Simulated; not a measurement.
# Sr2F2Rh2P2, PBE: a self-consistent calculation at fixed positions

Program: an electronic-structure code (development build), plane waves with its own PAW datasets. The cell is a known structure type with other elements put in, at an estimated volume. It was generated, and needn't be a real material.

## Input

Lengths are in Å, energies in eV and positions fractional. Keys for the starting density, mixing and convergence are left out.

```yaml
crystal:
  lattice:
    - [4.016193, 0.0, 0.0]
    - [0.0, 4.016193, 0.0]
    - [0.0, 0.0, 8.977078]
  atoms:
    - { symbol: Sr, position: [0.25, 0.25, 0.3424] }
    - { symbol: Sr, position: [0.75, 0.75, 0.6576] }
    - { symbol: F, position: [0.25, 0.75, 0.5] }
    - { symbol: F, position: [0.75, 0.25, 0.5] }
    - { symbol: Rh, position: [0.25, 0.75, 0.0] }
    - { symbol: Rh, position: [0.75, 0.25, 0.0] }
    - { symbol: P, position: [0.75, 0.75, 0.1642] }
    - { symbol: P, position: [0.25, 0.25, 0.8358] }
kpoints:
  mp_grid: { grid: [5, 5, 2], shift: [0.0, 0.0, 0.5] }
magnetization:
  spin_polarized: false
scf:
  occupations: { method: fermi_dirac }
  lower_state_search: "off"
hamiltonian:
  pseudopotentials: { kind: paw }
  xc: pbe
basis:
  ecutwfc: 420
```

## Result

- Free energy: -23032.8979 eV per cell, -2879.1122 eV per atom (its zero depends on the PAW datasets)
- Energy extrapolated to zero smearing: -23032.8623 eV per cell
- Valence electrons: 78
- k-points at the start of the run: 6
- Spin: not polarised

Electrons near each atom are the smooth valence density's integral over a sphere (radii in Å: Sr 1.40, F 0.96, Rh 1.40, P 1.39). The spheres may overlap, only waves up to 11 Å⁻¹ are summed, and the values aren't ionic charges.

| Atom | Electrons |
|---|---|
| Sr 1 | 8.07 |
| Sr 2 | 8.07 |
| F 3 | 6.74 |
| F 4 | 6.74 |
| Rh 5 | 16.27 |
| Rh 6 | 16.27 |
| P 7 | 4.62 |
| P 8 | 4.62 |

Long-wave Fourier components of the smooth valence density, as its integral over the cell times exp(-iG·r), in electrons:

| h k l | d, Å | Re | Im |
|---|---|---|---|
| 0 0 1 | 8.977 | 13.3 | 0.00 |
| 0 0 2 | 4.489 | 31.6 | 0.00 |
| 0 1 1 | 3.666 | -5.21 | 0.00 |
| 0 1 -1 | 3.666 | 5.21 | 0.00 |
| 1 0 1 | 3.666 | -5.21 | 0.00 |
| 1 0 -1 | 3.666 | 5.21 | 0.00 |
| 0 1 2 | 2.993 | 11.5 | 0.00 |
| 0 1 -2 | 2.993 | -11.5 | 0.00 |
| 1 0 2 | 2.993 | 11.5 | 0.00 |
| 1 0 -2 | 2.993 | -11.5 | 0.00 |
| 0 0 3 | 2.992 | 15.8 | 0.00 |
| 1 1 0 | 2.840 | 19.3 | 0.00 |
| 1 -1 0 | 2.840 | -19.3 | 0.00 |
| 1 1 1 | 2.708 | 12.2 | 0.00 |

This state isn't known to be the ground state.
